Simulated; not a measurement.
# Cu2S2Ni2O2, a composed functional: a self-consistent calculation at fixed positions

Program: an electronic-structure code (development build), plane waves with its own PAW datasets. The cell is a known structure type with other elements put in, at an estimated volume. It was generated, and needn't be a real material.

## Input

Lengths are in Å, energies in eV and positions fractional. Keys for the starting density, mixing and convergence are left out.

```yaml
crystal:
  lattice:
    - [3.864602, 0.0, 0.0]
    - [0.0, 3.864602, 0.0]
    - [0.0, 0.0, 8.74159]
  atoms:
    - { symbol: Cu, position: [0.75, 0.25, 0.5] }
    - { symbol: Cu, position: [0.25, 0.75, 0.5] }
    - { symbol: S, position: [0.25, 0.25, 0.3442] }
    - { symbol: S, position: [0.75, 0.75, 0.6558] }
    - { symbol: Ni, position: [0.25, 0.75, 0.0] }
    - { symbol: Ni, position: [0.75, 0.25, 0.0] }
    - { symbol: O, position: [0.25, 0.25, 0.9256] }
    - { symbol: O, position: [0.75, 0.75, 0.0744] }
kpoints:
  mp_grid: { grid: [5, 5, 2], shift: [0.0, 0.0, 0.0] }
magnetization:
  spin_polarized: false
scf:
  occupations: { method: fermi_dirac }
  lower_state_search: "off"
hamiltonian:
  pseudopotentials: { kind: paw }
  xc:
    exchange: { pbe: { weight: 1.0, kappa: 0.539, mu: 0.129 } }
    correlation: pbe
basis:
  ecutwfc: 420
```

## Result

- Free energy: -27648.1183 eV per cell, -3456.0148 eV per atom (its zero depends on the PAW datasets)
- Energy extrapolated to zero smearing: -27647.9472 eV per cell
- Valence electrons: 98
- k-points at the start of the run: 12
- Spin: not polarised

Electrons near each atom are the smooth valence density's integral over a sphere (radii in Å: Cu 1.40, S 1.32, Ni 1.38, O 0.95). The spheres may overlap, only waves up to 11 Å⁻¹ are summed, and the values aren't ionic charges.

| Atom | Electrons |
|---|---|
| Cu 1 | 18.64 |
| Cu 2 | 18.64 |
| S 3 | 5.24 |
| S 4 | 5.24 |
| Ni 5 | 17.54 |
| Ni 6 | 17.54 |
| O 7 | 5.51 |
| O 8 | 5.51 |

Long-wave Fourier components of the smooth valence density, as its integral over the cell times exp(-iG·r), in electrons:

| h k l | d, Å | Re | Im |
|---|---|---|---|
| 0 0 1 | 8.742 | 2.22 | 0.00 |
| 0 0 2 | 4.371 | 66.9 | 0.00 |
| 0 1 1 | 3.535 | -1.01 | 0.00 |
| 0 1 -1 | 3.535 | 1.01 | 0.00 |
| 1 0 1 | 3.535 | -1.01 | 0.00 |
| 1 0 -1 | 3.535 | 1.01 | 0.00 |
| 0 0 3 | 2.914 | 4.04 | 0.00 |
| 0 1 2 | 2.895 | 11.3 | 0.00 |
| 0 1 -2 | 2.895 | -11.3 | 0.00 |
| 1 0 2 | 2.895 | 11.3 | 0.00 |
| 1 0 -2 | 2.895 | -11.3 | 0.00 |
| 1 1 0 | 2.733 | 41.0 | 0.00 |
| 1 -1 0 | 2.733 | -41.0 | 0.00 |
| 1 1 1 | 2.608 | -6.77 | 0.00 |

This state isn't known to be the ground state.
